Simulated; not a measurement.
# F6Rb2Ti, PBE +U: a self-consistent calculation at fixed positions

Program: an electronic-structure code (development build), plane waves with its own PAW datasets. The cell is a known structure type with other elements put in, at an estimated volume. It was generated, and needn't be a real material.

## Input

Lengths are in Å, energies in eV and positions fractional. Keys for the starting density, mixing and convergence are left out.

```yaml
crystal:
  lattice:
    - [0.0, 4.249609, 4.249609]
    - [4.249609, 0.0, 4.249609]
    - [4.249609, 4.249609, 0.0]
  atoms:
    - { symbol: F, position: [0.805, 0.195, 0.195] }
    - { symbol: F, position: [0.195, 0.805, 0.195] }
    - { symbol: F, position: [0.195, 0.805, 0.805] }
    - { symbol: F, position: [0.805, 0.195, 0.805] }
    - { symbol: F, position: [0.195, 0.195, 0.805] }
    - { symbol: F, position: [0.805, 0.805, 0.195] }
    - { symbol: Rb, position: [0.25, 0.25, 0.25] }
    - { symbol: Rb, position: [0.75, 0.75, 0.75] }
    - { symbol: Ti, position: [0.0, 0.0, 0.0], spin: 1.0 }
kpoints:
  mp_grid: { grid: [4, 4, 4], shift: [0.0, 0.0, 0.0] }
magnetization:
  spin_polarized: true
scf:
  occupations: { method: cold, width: 0.0222 }
hamiltonian:
  pseudopotentials: { kind: paw }
  xc: pbe
  hubbard:
    sites: [{ species: Ti, l: d, u_eff: 6.25 }]
    projectors: all-electron-ortho-atomic
basis:
  ecutwfc: 420
```

## Result

- Free energy: -13886.3526 eV per cell, -1542.9281 eV per atom (its zero depends on the PAW datasets)
- Energy extrapolated to zero smearing: -13886.3526 eV per cell
- Valence electrons: 72
- k-points at the start of the run: 8
- Spin: collinear, with every site's spin moment under 0.01 μB

Electrons near each atom are the smooth valence density's integral over a sphere (radii in Å: F 0.96, Rb 1.40, Ti 1.40). The spheres may overlap, only waves up to 11 Å⁻¹ are summed, and the values aren't ionic charges.

| Atom | Electrons |
|---|---|
| F 1 | 6.90 |
| F 2 | 6.90 |
| F 3 | 6.90 |
| F 4 | 6.90 |
| F 5 | 6.90 |
| F 6 | 6.90 |
| Rb 7 | 7.45 |
| Rb 8 | 7.45 |
| Ti 9 | 16.86 |

Eigenvalues of the Hubbard occupation matrices (spin up; spin down):

- Ti 9 3d: 0.17 0.17 0.17 0.28 0.28; 0.17 0.17 0.17 0.28 0.28

Long-wave Fourier components of the smooth valence density, as the integral over the cell of the density times exp(-iG·r), in electrons:

| h k l | d, Å | Re | Im |
|---|---|---|---|
| 0 0 1 | 4.907 | 22.5 | 0.00 |
| 0 1 0 | 4.907 | 22.5 | 0.00 |
| 1 0 0 | 4.907 | 22.5 | 0.00 |
| 1 1 1 | 4.907 | 22.5 | 0.00 |
| 0 1 1 | 4.250 | 12.6 | 0.00 |
| 1 0 1 | 4.250 | 12.6 | 0.00 |
| 1 1 0 | 4.250 | 12.6 | 0.00 |
| 0 1 -1 | 3.005 | 9.53 | 0.00 |
| 1 0 -1 | 3.005 | 9.53 | 0.00 |
| 1 1 2 | 3.005 | 9.53 | 0.00 |
| 1 2 1 | 3.005 | 9.53 | 0.00 |
| 1 -1 0 | 3.005 | 9.53 | 0.00 |
| 2 1 1 | 3.005 | 9.53 | 0.00 |
| 0 1 2 | 2.563 | 4.42 | 0.00 |

This state isn't known to be the ground state.
